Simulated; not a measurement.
# Yb4Mg2S8, PBE: a self-consistent calculation at fixed positions

Program: an electronic-structure code (development build), plane waves with its own PAW datasets. The cell is disordered. It was generated, and needn't be a real material.

## Input

Lengths are in Å, energies in eV and positions fractional. Keys for the starting density, mixing and convergence are left out.

```yaml
crystal:
  lattice:
    - [5.234709, 0.648256, 1.258694]
    - [-2.970389, 7.527906, -1.946634]
    - [-0.103451, 1.072221, 8.615582]
  atoms:
    - { symbol: Yb, position: [0.272906, 0.341089, 0.579693] }
    - { symbol: Yb, position: [0.993676, 0.872153, 0.758291] }
    - { symbol: Yb, position: [0.196331, 0.06917, 0.126644] }
    - { symbol: Yb, position: [0.656713, 0.043117, 0.529031] }
    - { symbol: Mg, position: [0.798142, 0.216072, 0.897396] }
    - { symbol: Mg, position: [0.182898, 0.603596, 0.12411] }
    - { symbol: S, position: [0.669788, 0.49467, 0.82278] }
    - { symbol: S, position: [0.860675, 0.48366, 0.413759] }
    - { symbol: S, position: [0.98495, 0.798711, 0.377284] }
    - { symbol: S, position: [0.305694, 0.686945, 0.474272] }
    - { symbol: S, position: [0.627449, 0.883815, 0.088597] }
    - { symbol: S, position: [0.563807, 0.438067, 0.116568] }
    - { symbol: S, position: [0.352558, 0.660659, 0.802156] }
    - { symbol: S, position: [0.730891, 0.229188, 0.226435] }
kpoints:
  mp_grid: { grid: [4, 3, 2], shift: [0.5, 0.0, 0.5] }
magnetization:
  spin_polarized: false
scf:
  occupations: { method: fermi_dirac }
  lower_state_search: "off"
hamiltonian:
  pseudopotentials: { kind: paw }
  xc: pbe
basis:
  ecutwfc: 420
```

## Result

- Free energy: -66249.8916 eV per cell, -4732.1351 eV per atom (its zero depends on the PAW datasets)
- Energy extrapolated to zero smearing: -66249.6279 eV per cell
- Valence electrons: 164
- k-points at the start of the run: 12
- Spin: not polarised

Electrons near each atom are the smooth valence density's integral over a sphere (radii in Å: Yb 1.40, Mg 1.40, S 1.32). The spheres may overlap, only waves up to 11 Å⁻¹ are summed, and the values aren't ionic charges.

| Atom | Electrons |
|---|---|
| Yb 1 | 21.89 |
| Yb 2 | 21.90 |
| Yb 3 | 21.90 |
| Yb 4 | 21.92 |
| Mg 5 | 8.79 |
| Mg 6 | 8.64 |
| S 7 | 5.08 |
| S 8 | 5.12 |
| S 9 | 5.15 |
| S 10 | 5.12 |
| S 11 | 5.15 |
| S 12 | 5.14 |
| S 13 | 5.13 |
| S 14 | 5.19 |

Long-wave Fourier components of the smooth valence density, as its integral over the cell times exp(-iG·r), in electrons:

| h k l | d, Å | Re | Im |
|---|---|---|---|
| 0 0 1 | 8.431 | -11.1 | 11.1 |
| 0 1 0 | 7.954 | 25.5 | -11.3 |
| 0 1 -1 | 5.941 | 9.97 | 6.75 |
| 0 1 1 | 5.641 | -4.72 | 7.80 |
| 1 0 0 | 5.073 | 11.8 | -11.6 |
| 1 -1 0 | 4.930 | 11.4 | -1.05 |
| 1 0 1 | 4.817 | 2.43 | 2.16 |
| 1 -1 1 | 4.776 | -1.45 | -6.52 |
| 0 0 2 | 4.216 | 9.37 | -34.9 |
| 1 0 -1 | 3.992 | 21.6 | -12.4 |
| 0 2 0 | 3.977 | 14.3 | 3.54 |
| 1 -1 -1 | 3.875 | 9.57 | -33.3 |
| 1 1 0 | 3.829 | 11.7 | 30.3 |
| 0 1 -2 | 3.807 | 18.0 | -11.5 |

This state isn't known to be the ground state.
